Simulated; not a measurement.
# Bi2As4Br2Sr2, HSE06: a self-consistent calculation at fixed positions

Program: an electronic-structure code (development build), plane waves with its own PAW datasets. The cell is a known structure type with other elements put in, then strained and with its atoms displaced. It was generated, and needn't be a real material.

## Input

Lengths are in Å, energies in eV and positions fractional. Keys for the starting density, mixing and convergence are left out.

```yaml
crystal:
  lattice:
    - [6.195947, 0.033543, 0.012879]
    - [3.060681, -7.001646, 0.075442]
    - [-0.012608, 0.060757, -6.087737]
  atoms:
    - { symbol: Bi, position: [0.069711, 0.829111, 0.770147] }
    - { symbol: Bi, position: [0.871988, 0.182633, 0.211182] }
    - { symbol: As, position: [0.193379, 0.005078, 0.98169] }
    - { symbol: As, position: [0.76396, 0.989827, 0.547972] }
    - { symbol: As, position: [0.767289, 0.986936, 0.98506] }
    - { symbol: As, position: [0.236613, 0.021167, 0.487014] }
    - { symbol: Br, position: [0.773766, 0.507826, 0.735606] }
    - { symbol: Br, position: [0.260291, 0.454073, 0.245892] }
    - { symbol: Sr, position: [0.398866, 0.228608, 0.764204] }
    - { symbol: Sr, position: [0.595933, 0.789541, 0.236733] }
kpoints:
  mp_grid: { grid: [2, 2, 2], shift: [0, 0, 0] }
magnetization:
  spin_polarized: false
scf:
  occupations: { method: fermi_dirac }
hamiltonian:
  pseudopotentials: { kind: paw }
  xc: hse06
basis:
  ecutwfc: 420
```

## Result

The hybrid ran on the mesh above. Its free energy and density were then corrected to a 3×3×3 mesh, by adding the change that a PBE run showed between the two meshes.

- Free energy: -56887.3426 eV per cell, -5688.7343 eV per atom (its zero depends on the PAW datasets)
- Valence electrons: 124
- k-points at the start of the run: 8
- Spin: not polarised

Electrons near each atom are the smooth valence density's integral over a sphere (radii in Å: Bi 1.40, As 1.40, Br 1.40, Sr 1.40). The spheres may overlap, only waves up to 11 Å⁻¹ are summed, and the values aren't ionic charges.

| Atom | Electrons |
|---|---|
| Bi 1 | 13.68 |
| Bi 2 | 13.20 |
| As 3 | 14.85 |
| As 4 | 14.56 |
| As 5 | 15.03 |
| As 6 | 14.19 |
| Br 7 | 6.06 |
| Br 8 | 6.07 |
| Sr 9 | 8.27 |
| Sr 10 | 8.21 |

Long-wave Fourier components of the smooth valence density, as its integral over the cell times exp(-iG·r), in electrons:

| h k l | d, Å | Re | Im |
|---|---|---|---|
| 0 1 0 | 7.017 | 57.8 | -2.31 |
| 0 0 1 | 6.087 | 5.96 | 6.02 |
| 1 0 0 | 5.691 | 15.7 | 4.03 |
| 1 1 0 | 5.645 | 11.9 | 4.23 |
| 0 1 -1 | 4.644 | 11.0 | -4.96 |
| 0 1 1 | 4.553 | -5.27 | 5.31 |
| 1 0 1 | 4.165 | 10.9 | 6.09 |
| 1 1 -1 | 4.164 | 20.7 | 1.82 |
| 1 0 -1 | 4.148 | -0.15 | -2.35 |
| 1 1 1 | 4.115 | -6.57 | 1.47 |
| 1 -1 0 | 3.753 | 13.2 | 0.27 |
| 1 2 0 | 3.714 | 8.46 | 0.41 |
| 0 2 0 | 3.509 | 29.1 | 3.26 |
| 1 -1 1 | 3.214 | 29.5 | 5.73 |

This state isn't known to be the ground state.
